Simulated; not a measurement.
# Pd3Mo, PBE +U: a self-consistent calculation at fixed positions

Program: an electronic-structure code (development build), plane waves with its own PAW datasets. The cell is a known structure type with other elements put in, then strained and with its atoms displaced. It was generated, and needn't be a real material.

## Input

Lengths are in Å, energies in eV and positions fractional. Keys for the starting density, mixing and convergence are left out.

```yaml
crystal:
  lattice:
    - [3.880082, 0.007698, 0.016611]
    - [0.007698, 3.867401, 0.013129]
    - [0.016611, 0.013129, 3.886072]
  atoms:
    - { symbol: Pd, position: [0.030576, 0.54898, 0.502632] }
    - { symbol: Pd, position: [0.476719, 0.986713, 0.564627] }
    - { symbol: Pd, position: [0.438722, 0.513339, 0.919814] }
    - { symbol: Mo, position: [0.029724, 0.908226, 0.051712] }
kpoints:
  mp_grid: { grid: [5, 5, 5], shift: [0.5, 0.0, 0.0] }
magnetization:
  spin_polarized: false
scf:
  occupations: { method: fermi_dirac }
  lower_state_search: "off"
hamiltonian:
  pseudopotentials: { kind: paw }
  xc: pbe
  hubbard:
    projectors: all-electron-ortho-atomic
    sites: [{ species: Pd, l: d, u_eff: 0.75 }]
basis:
  ecutwfc: 420
```

## Result

- Free energy: -25869.5135 eV per cell, -6467.3784 eV per atom (its zero depends on the PAW datasets)
- Energy extrapolated to zero smearing: -25869.4395 eV per cell
- Valence electrons: 68
- k-points at the start of the run: 63
- Spin: not polarised

Electrons near each atom are the smooth valence density's integral over a sphere (radii in Å: Pd 1.40, Mo 1.40). The spheres may overlap, only waves up to 11 Å⁻¹ are summed, and the values aren't ionic charges.

| Atom | Electrons |
|---|---|
| Pd 1 | 18.01 |
| Pd 2 | 17.85 |
| Pd 3 | 18.10 |
| Mo 4 | 13.10 |

Eigenvalues of the Hubbard occupation matrices (for one spin):

- Pd 1 4d: 0.87 0.90 0.92 0.94 0.96
- Pd 2 4d: 0.90 0.92 0.94 0.95 0.95
- Pd 3 4d: 0.86 0.91 0.94 0.94 0.96

Long-wave Fourier components of the smooth valence density, as its integral over the cell times exp(-iG·r), in electrons:

| h k l | d, Å | Re | Im |
|---|---|---|---|
| 0 0 1 | 3.886 | -5.24 | 9.22 |
| 1 0 0 | 3.880 | -3.45 | -11.6 |
| 0 1 0 | 3.867 | -5.03 | 11.7 |
| 1 0 1 | 2.757 | -0.83 | -12.4 |
| 0 1 1 | 2.750 | -3.17 | -2.61 |
| 1 1 0 | 2.744 | -3.24 | 8.57 |
| 1 0 -1 | 2.734 | -5.22 | 9.69 |
| 1 -1 0 | 2.734 | -6.83 | -1.91 |
| 0 1 -1 | 2.732 | -3.85 | 3.22 |
| 1 1 1 | 2.253 | 27.4 | 0.78 |
| 1 -1 1 | 2.237 | 23.9 | 0.44 |
| 1 -1 -1 | 2.235 | 29.5 | 2.51 |
| 1 1 -1 | 2.230 | 26.8 | 2.82 |
| 0 0 2 | 1.943 | 18.9 | -1.87 |

This state isn't known to be the ground state.
